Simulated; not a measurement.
# KH2Pr, PBE: a self-consistent calculation at fixed positions

Program: an electronic-structure code (development build), plane waves with its own PAW datasets. The cell is a known structure type with other elements put in, then strained and with its atoms displaced. It was generated, and needn't be a real material.

## Input

Lengths are in Å, energies in eV and positions fractional. Keys for the starting density, mixing and convergence are left out.

```yaml
crystal:
  lattice:
    - [1.797289, 3.132694, 0.005587]
    - [-1.793933, 3.130756, -0.000775]
    - [0.009748, -2.083069, 6.205286]
  atoms:
    - { symbol: K, position: [0.976754, 0.003767, 0.984448] }
    - { symbol: H, position: [0.228428, 0.218455, 0.692551] }
    - { symbol: H, position: [0.801848, 0.79172, 0.317438] }
    - { symbol: Pr, position: [0.508214, 0.511744, 0.502418] }
kpoints:
  mp_grid: { grid: [6, 6, 3], shift: [0.5, 0.5, 0.5] }
magnetization:
  spin_polarized: true
scf:
  occupations: { method: fermi_dirac }
hamiltonian:
  pseudopotentials: { kind: paw }
  xc: pbe
basis:
  ecutwfc: 420
```

## Result

- Free energy: -8504.6247 eV per cell, -2126.1562 eV per atom (its zero depends on the PAW datasets)
- Energy extrapolated to zero smearing: -8504.5141 eV per cell
- Valence electrons: 24
- k-points at the start of the run: 54
- Spin: collinear
- Total spin moment of the cell: about 2.8 μB

Electrons near each atom are the smooth valence density's integral over a sphere (radii in Å: K 1.40, H 0.66, Pr 1.40). The spheres may overlap, only waves up to 11 Å⁻¹ are summed, and the values aren't ionic charges. The spin moments are the program's own, from other spheres that don't overlap.

| Atom | Electrons | Spin moment, μB |
|---|---|---|
| K 1 | 7.91 | 0.02 |
| H 2 | 0.66 | 0.01 |
| H 3 | 0.65 | 0.01 |
| Pr 4 | 10.55 | 2.09 |

Long-wave Fourier components of the smooth valence density, as its integral over the cell times exp(-iG·r), in electrons:

| h k l | d, Å | Re | Im |
|---|---|---|---|
| 0 0 1 | 6.207 | -3.71 | 0.92 |
| 0 0 2 | 3.103 | 9.93 | 0.87 |
| 1 1 -1 | 3.088 | -0.70 | 0.77 |
| 1 0 0 | 3.076 | -0.28 | 1.01 |
| 0 1 0 | 3.070 | -0.21 | 0.29 |
| 1 1 0 | 2.970 | 9.07 | 0.09 |
| 0 1 -1 | 2.955 | 8.90 | -0.92 |
| 1 0 -1 | 2.952 | 8.93 | 0.14 |
| 1 1 -2 | 2.597 | 10.1 | -0.82 |
| 1 0 1 | 2.595 | 9.82 | 0.59 |
| 0 1 1 | 2.586 | 9.89 | -0.16 |
| 1 1 1 | 2.399 | 0.83 | 1.26 |
| 0 1 -2 | 2.392 | 0.53 | -0.65 |
| 1 0 -2 | 2.386 | 0.62 | -0.12 |

This state isn't known to be the ground state. An open f shell has many self-consistent states, and a run often ends in a higher one.
